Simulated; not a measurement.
# Cu6S4K2, r2SCAN: a self-consistent calculation at fixed positions

Program: an electronic-structure code (development build), plane waves with its own PAW datasets. The cell is a slab in vacuum. It was generated, and needn't be a real material.

## Input

Lengths are in Å, energies in eV and positions fractional. Keys for the starting density, mixing and convergence are left out.

```yaml
crystal:
  lattice:
    - [7.555384, 0.0, 0.0]
    - [-3.649293, 7.978773, 0.0]
    - [0.0, 0.0, 20.10900418]
  atoms:
    - { symbol: Cu, position: [0.677021, 0.562692, 0.45470499] }
    - { symbol: Cu, position: [0.123946, 0.273922, 0.57730378] }
    - { symbol: S, position: [0.691565, 0.303294, 0.4299367] }
    - { symbol: S, position: [0.289233, 0.678232, 0.42269622] }
    - { symbol: Cu, position: [0.813729, 0.460543, 0.56517696] }
    - { symbol: Cu, position: [0.996308, 0.379581, 0.47013742] }
    - { symbol: K, position: [0.111467, 0.863057, 0.53159539] }
    - { symbol: K, position: [0.692736, 0.978809, 0.50098786] }
    - { symbol: Cu, position: [0.468584, 0.28063, 0.50764377] }
    - { symbol: Cu, position: [0.352547, 0.556167, 0.52696278] }
    - { symbol: S, position: [0.665362, 0.64936, 0.5657673] }
    - { symbol: S, position: [0.136376, 0.193841, 0.46334816] }
kpoints:
  mp_grid: { grid: [3, 3, 1], shift: [0.0, 0.5, 0.0] }
magnetization:
  spin_polarized: false
scf:
  occupations: { method: gaussian, width: 0.0978 }
  lower_state_search: "off"
hamiltonian:
  pseudopotentials: { kind: paw }
  xc: r2scan
efield:
  axis: 3
  dipole_correction: true
basis:
  ecutwfc: 500
```

## Result

- Free energy: -46493.7287 eV per cell, -3874.4774 eV per atom (its zero depends on the PAW datasets)
- Energy extrapolated to zero smearing: -46493.7107 eV per cell
- Valence electrons: 156
- k-points at the start of the run: 5
- Spin: not polarised

Electrons near each atom are the smooth valence density's integral over a sphere (radii in Å: Cu 1.40, S 1.32, K 1.40). The spheres may overlap, only waves up to 11 Å⁻¹ are summed, and the values aren't ionic charges.

| Atom | Electrons |
|---|---|
| Cu 1 | 18.30 |
| Cu 2 | 18.17 |
| S 3 | 5.30 |
| S 4 | 5.06 |
| Cu 5 | 18.21 |
| Cu 6 | 18.51 |
| K 7 | 7.83 |
| K 8 | 7.84 |
| Cu 9 | 18.41 |
| Cu 10 | 18.35 |
| S 11 | 5.31 |
| S 12 | 5.25 |

Long-wave Fourier components of the smooth valence density, as the integral over the cell of the density times exp(-iG·r), in electrons:

| h k l | d, Å | Re | Im |
|---|---|---|---|
| 0 0 1 | 20.109 | -147 | 8.96 |
| 0 0 2 | 10.055 | 123 | -15.7 |
| 0 1 0 | 7.979 | -63.4 | -33.2 |
| 0 1 1 | 7.416 | 65.0 | 28.2 |
| 0 1 -1 | 7.416 | 54.0 | 34.2 |
| 1 0 0 | 6.871 | 2.09 | 5.06 |
| 1 -1 0 | 6.786 | 12.2 | 2.20 |
| 0 0 3 | 6.703 | -89.7 | 18.7 |
| 1 0 1 | 6.502 | 3.57 | 0.98 |
| 1 0 -1 | 6.502 | -4.77 | -10.2 |
| 1 -1 1 | 6.430 | -13.6 | 3.30 |
| 1 -1 -1 | 6.430 | -9.64 | -6.88 |
| 0 1 2 | 6.250 | -57.9 | -20.5 |
| 0 1 -2 | 6.250 | -39.5 | -30.7 |

This state isn't known to be the ground state.
